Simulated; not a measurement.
# NiLu, PBE: a self-consistent calculation at fixed positions

Program: an electronic-structure code (development build), plane waves with its own PAW datasets. The cell is a known structure type with other elements put in, at an estimated volume. It was generated, and needn't be a real material.

## Input

Lengths are in Å, energies in eV and positions fractional. Keys for the starting density, mixing and convergence are left out.

```yaml
crystal:
  lattice:
    - [3.275951, 0.0, 0.0]
    - [0.0, 3.275951, 0.0]
    - [0.0, 0.0, 3.275951]
  atoms:
    - { symbol: Ni, position: [0.5, 0.5, 0.5] }
    - { symbol: Lu, position: [0.0, 0.0, 0.0] }
kpoints:
  mp_grid: { grid: [6, 6, 6], shift: [0.0, 0.0, 0.0] }
magnetization:
  spin_polarized: false
scf:
  occupations: { method: fermi_dirac }
  lower_state_search: "off"
hamiltonian:
  pseudopotentials: { kind: paw }
  xc: pbe
basis:
  ecutwfc: 420
```

## Result

- Free energy: -20573.0733 eV per cell, -10286.5367 eV per atom (its zero depends on the PAW datasets)
- Energy extrapolated to zero smearing: -20573.0542 eV per cell
- Valence electrons: 43
- k-points at the start of the run: 20
- Spin: not polarised

Electrons near each atom are the smooth valence density's integral over a sphere (radii in Å: Ni 1.38, Lu 1.40). The spheres may overlap, only waves up to 11 Å⁻¹ are summed, and the values aren't ionic charges.

| Atom | Electrons |
|---|---|
| Ni 1 | 17.57 |
| Lu 2 | 23.02 |

Long-wave Fourier components of the smooth valence density, as the integral over the cell of the density times exp(-iG·r), in electrons:

| h k l | d, Å | Re | Im |
|---|---|---|---|
| 0 0 1 | 3.276 | 3.83 | 0.00 |
| 0 1 0 | 3.276 | 3.83 | 0.00 |
| 1 0 0 | 3.276 | 3.83 | 0.00 |
| 0 1 1 | 2.316 | 26.0 | 0.00 |
| 0 1 -1 | 2.316 | 26.0 | 0.00 |
| 1 0 1 | 2.316 | 26.0 | 0.00 |
| 1 0 -1 | 2.316 | 26.0 | 0.00 |
| 1 1 0 | 2.316 | 26.0 | 0.00 |
| 1 -1 0 | 2.316 | 26.0 | 0.00 |
| 1 1 1 | 1.891 | 1.95 | 0.00 |
| 1 1 -1 | 1.891 | 1.95 | 0.00 |
| 1 -1 1 | 1.891 | 1.95 | 0.00 |
| 1 -1 -1 | 1.891 | 1.95 | 0.00 |
| 0 0 2 | 1.638 | 18.5 | 0.00 |

This state isn't known to be the ground state. Spin polarisation was switched off, and a magnetic state may lie much lower.
